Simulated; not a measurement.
# Cd2In4S8, PBE: a self-consistent calculation at fixed positions

Program: an electronic-structure code (development build), plane waves with its own PAW datasets. The cell matches entry 9012323 of the Crystallography Open Database, at 0.998 times its volume per atom.

## Input

Lengths are in Å, energies in eV and positions fractional. Keys for the starting density, mixing and convergence are left out.

```yaml
crystal:
  lattice:
    - [0.0, 5.394362, 5.394362]
    - [5.394362, 0.0, 5.394362]
    - [5.394362, 5.394362, 0.0]
  atoms:
    - { symbol: Cd, position: [0.0, 0.0, 0.0] }
    - { symbol: Cd, position: [0.25, 0.25, 0.25] }
    - { symbol: In, position: [0.625, 0.625, 0.625] }
    - { symbol: In, position: [0.125, 0.625, 0.625] }
    - { symbol: In, position: [0.625, 0.625, 0.125] }
    - { symbol: In, position: [0.625, 0.125, 0.625] }
    - { symbol: S, position: [0.386, 0.386, 0.386] }
    - { symbol: S, position: [0.408, 0.864, 0.864] }
    - { symbol: S, position: [0.386, 0.386, 0.842] }
    - { symbol: S, position: [0.864, 0.408, 0.864] }
    - { symbol: S, position: [0.842, 0.386, 0.386] }
    - { symbol: S, position: [0.864, 0.864, 0.864] }
    - { symbol: S, position: [0.386, 0.842, 0.386] }
    - { symbol: S, position: [0.864, 0.864, 0.408] }
kpoints:
  mp_grid: { grid: [3, 3, 3], shift: [0.0, 0.0, 0.0] }
magnetization:
  spin_polarized: false
scf:
  occupations: { method: gaussian, width: 0.0636 }
  lower_state_search: "off"
hamiltonian:
  pseudopotentials: { kind: paw }
  xc: pbe
basis:
  ecutwfc: 420
```

## Result

- Free energy: -46124.9312 eV per cell, -3294.6379 eV per atom (its zero depends on the PAW datasets)
- Energy extrapolated to zero smearing: -46124.9312 eV per cell
- Valence electrons: 140
- k-points at the start of the run: 4
- Spin: not polarised

Electrons near each atom are the smooth valence density's integral over a sphere (radii in Å: Cd 1.40, In 1.40, S 1.32). The spheres may overlap, only waves up to 11 Å⁻¹ are summed, and the values aren't ionic charges.

| Atom | Electrons |
|---|---|
| Cd 1 | 18.73 |
| Cd 2 | 18.73 |
| In 3 | 11.49 |
| In 4 | 11.49 |
| In 5 | 11.49 |
| In 6 | 11.49 |
| S 7 | 5.40 |
| S 8 | 5.40 |
| S 9 | 5.40 |
| S 10 | 5.40 |
| S 11 | 5.40 |
| S 12 | 5.40 |
| S 13 | 5.40 |
| S 14 | 5.40 |

Long-wave Fourier components of the smooth valence density, as its integral over the cell times exp(-iG·r), in electrons:

| h k l | d, Å | Re | Im |
|---|---|---|---|
| 0 0 1 | 6.229 | -0.72 | 0.72 |
| 0 1 0 | 6.229 | -0.72 | 0.72 |
| 1 0 0 | 6.229 | -0.72 | 0.72 |
| 1 1 1 | 6.229 | -0.72 | -0.72 |
| 0 1 -1 | 3.814 | 31.2 | 0.00 |
| 1 0 -1 | 3.814 | 31.2 | 0.00 |
| 1 1 2 | 3.814 | 31.2 | 0.00 |
| 1 -1 0 | 3.814 | 31.2 | 0.00 |
| 1 2 1 | 3.814 | 31.2 | 0.00 |
| 2 1 1 | 3.814 | 31.2 | 0.00 |
| 0 1 2 | 3.253 | 24.9 | 24.9 |
| 0 2 1 | 3.253 | 24.9 | 24.9 |
| 1 0 2 | 3.253 | 24.9 | 24.9 |
| 1 1 -1 | 3.253 | 24.9 | -24.9 |

This state isn't known to be the ground state.
